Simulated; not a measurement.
# PdLi2O2, PBE: a self-consistent calculation at fixed positions

Program: an electronic-structure code (development build), plane waves with its own PAW datasets. The cell is strained, with displaced atoms. It was generated, and needn't be a real material.

## Input

Lengths are in Å, energies in eV and positions fractional. Keys for the starting density, mixing and convergence are left out.

```yaml
crystal:
  lattice:
    - [0.008853, 2.939136, -0.013061]
    - [3.720483, 0.01113, -0.019887]
    - [1.889538, 1.495666, -4.682509]
  atoms:
    - { symbol: Pd, position: [0.080392, 0.032303, 0.986874] }
    - { symbol: Li, position: [0.195796, 0.211799, 0.508856] }
    - { symbol: Li, position: [0.756894, 0.77537, 0.536067] }
    - { symbol: O, position: [0.62727, 0.127418, 0.719863] }
    - { symbol: O, position: [0.321308, 0.842993, 0.32135] }
kpoints:
  mp_grid: { grid: [6, 5, 4], shift: [0.5, 0.5, 0.0] }
magnetization:
  spin_polarized: false
scf:
  occupations: { method: fermi_dirac, width: 0.0235 }
  lower_state_search: "off"
hamiltonian:
  pseudopotentials: { kind: paw }
  xc: pbe
basis:
  ecutwfc: 420
```

## Result

- Free energy: -8516.7910 eV per cell, -1703.3582 eV per atom (its zero depends on the PAW datasets)
- Energy extrapolated to zero smearing: -8516.7910 eV per cell
- Valence electrons: 36
- k-points at the start of the run: 60
- Spin: not polarised

Electrons near each atom are the smooth valence density's integral over a sphere (radii in Å: Pd 1.40, Li 1.40, O 0.95). The spheres may overlap, only waves up to 11 Å⁻¹ are summed, and the values aren't ionic charges.

| Atom | Electrons |
|---|---|
| Pd 1 | 17.98 |
| Li 2 | 4.73 |
| Li 3 | 4.66 |
| O 4 | 5.89 |
| O 5 | 5.72 |

Long-wave Fourier components of the smooth valence density, as the integral over the cell of the density times exp(-iG·r), in electrons:

| h k l | d, Å | Re | Im |
|---|---|---|---|
| 0 0 1 | 4.666 | 6.74 | 2.26 |
| 0 1 1 | 3.469 | 16.7 | -1.63 |
| 0 1 0 | 3.443 | 19.2 | -1.92 |
| 1 0 1 | 2.810 | 3.92 | -4.67 |
| 1 0 0 | 2.796 | 5.52 | -6.01 |
| 0 1 2 | 2.399 | 3.30 | 0.59 |
| 0 1 -1 | 2.374 | 1.59 | -4.26 |
| 0 0 2 | 2.333 | 6.62 | 2.14 |
| 1 1 1 | 2.313 | 3.03 | -6.04 |
| 1 -1 0 | 2.300 | 4.68 | -2.81 |
| 1 0 2 | 2.146 | 15.3 | -3.51 |
| 1 0 -1 | 2.127 | 12.7 | -2.87 |
| 1 1 2 | 2.083 | 6.41 | -3.83 |
| 1 -1 1 | 2.063 | 6.09 | -1.68 |

This state isn't known to be the ground state.
